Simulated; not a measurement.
# Cd2In8Yb2, r2SCAN +U: a self-consistent calculation at fixed positions

Program: an electronic-structure code (development build), plane waves with its own PAW datasets. The cell is a known structure type with other elements put in, then strained and with its atoms displaced. It was generated, and needn't be a real material.

## Input

Lengths are in Å, energies in eV and positions fractional. Keys for the starting density, mixing and convergence are left out.

```yaml
crystal:
  lattice:
    - [4.476832, 0.005738, 0.001243]
    - [2.227602, -8.431265, 0.01169]
    - [-0.002039, 0.009638, -7.344068]
  atoms:
    - { symbol: Cd, position: [0.79544, 0.470338, 0.745688] }
    - { symbol: Cd, position: [0.257919, 0.539445, 0.234775] }
    - { symbol: In, position: [0.331562, 0.37605, 0.942095] }
    - { symbol: In, position: [0.71115, 0.607189, 0.441416] }
    - { symbol: In, position: [0.713656, 0.642355, 0.065851] }
    - { symbol: In, position: [0.293238, 0.400845, 0.537352] }
    - { symbol: In, position: [0.93034, 0.128562, 0.740448] }
    - { symbol: In, position: [0.073275, 0.877167, 0.249063] }
    - { symbol: Yb, position: [0.123015, 0.749557, 0.735066] }
    - { symbol: Yb, position: [0.887136, 0.262833, 0.246292] }
    - { symbol: In, position: [0.505578, 0.949425, 0.024613] }
    - { symbol: In, position: [0.522448, 0.004004, 0.515762] }
kpoints:
  mp_grid: { grid: [4, 2, 3], shift: [0.5, 0.0, 0.0] }
magnetization:
  spin_polarized: false
scf:
  occupations: { method: gaussian, width: 0.0413 }
hamiltonian:
  pseudopotentials: { kind: paw }
  xc: r2scan
  hubbard:
    projectors: all-electron-ortho-atomic
    sites: [{ species: Cd, l: d, u_eff: 4.89 }]
basis:
  ecutwfc: 500
```

## Result

- Free energy: -89041.4862 eV per cell, -7420.1238 eV per atom (its zero depends on the PAW datasets)
- Energy extrapolated to zero smearing: -89041.4816 eV per cell
- Valence electrons: 192
- k-points at the start of the run: 12
- Spin: not polarised

Electrons near each atom are the smooth valence density's integral over a sphere (radii in Å: Cd 1.40, In 1.40, Yb 1.40). The spheres may overlap, only waves up to 11 Å⁻¹ are summed, and the values aren't ionic charges.

| Atom | Electrons |
|---|---|
| Cd 1 | 19.16 |
| Cd 2 | 19.26 |
| In 3 | 11.65 |
| In 4 | 11.77 |
| In 5 | 11.76 |
| In 6 | 11.75 |
| In 7 | 11.46 |
| In 8 | 11.56 |
| Yb 9 | 22.03 |
| Yb 10 | 22.02 |
| In 11 | 11.55 |
| In 12 | 11.44 |

Eigenvalues of the Hubbard occupation matrices (for one spin):

- Cd 1 4d: 0.99 0.99 0.99 0.99 0.99
- Cd 2 4d: 0.99 0.99 0.99 0.99 0.99

Long-wave Fourier components of the smooth valence density, as its integral over the cell times exp(-iG·r), in electrons:

| h k l | d, Å | Re | Im |
|---|---|---|---|
| 0 1 0 | 8.434 | -33.5 | 5.74 |
| 0 0 1 | 7.344 | -1.66 | -2.68 |
| 0 1 -1 | 5.546 | 9.20 | 1.11 |
| 0 1 1 | 5.531 | -7.53 | 4.13 |
| 1 0 0 | 4.330 | 18.7 | 1.01 |
| 1 1 0 | 4.324 | 11.5 | -2.01 |
| 0 2 0 | 4.217 | 11.3 | 6.45 |
| 1 0 1 | 3.730 | -4.76 | 3.69 |
| 1 0 -1 | 3.730 | -1.59 | -4.86 |
| 1 1 -1 | 3.728 | 2.10 | -0.68 |
| 1 1 1 | 3.724 | -4.96 | -4.24 |
| 0 0 2 | 3.672 | -39.5 | -12.3 |
| 0 2 -1 | 3.661 | -3.04 | 5.10 |
| 0 2 1 | 3.653 | -8.42 | 6.26 |

This state isn't known to be the ground state.
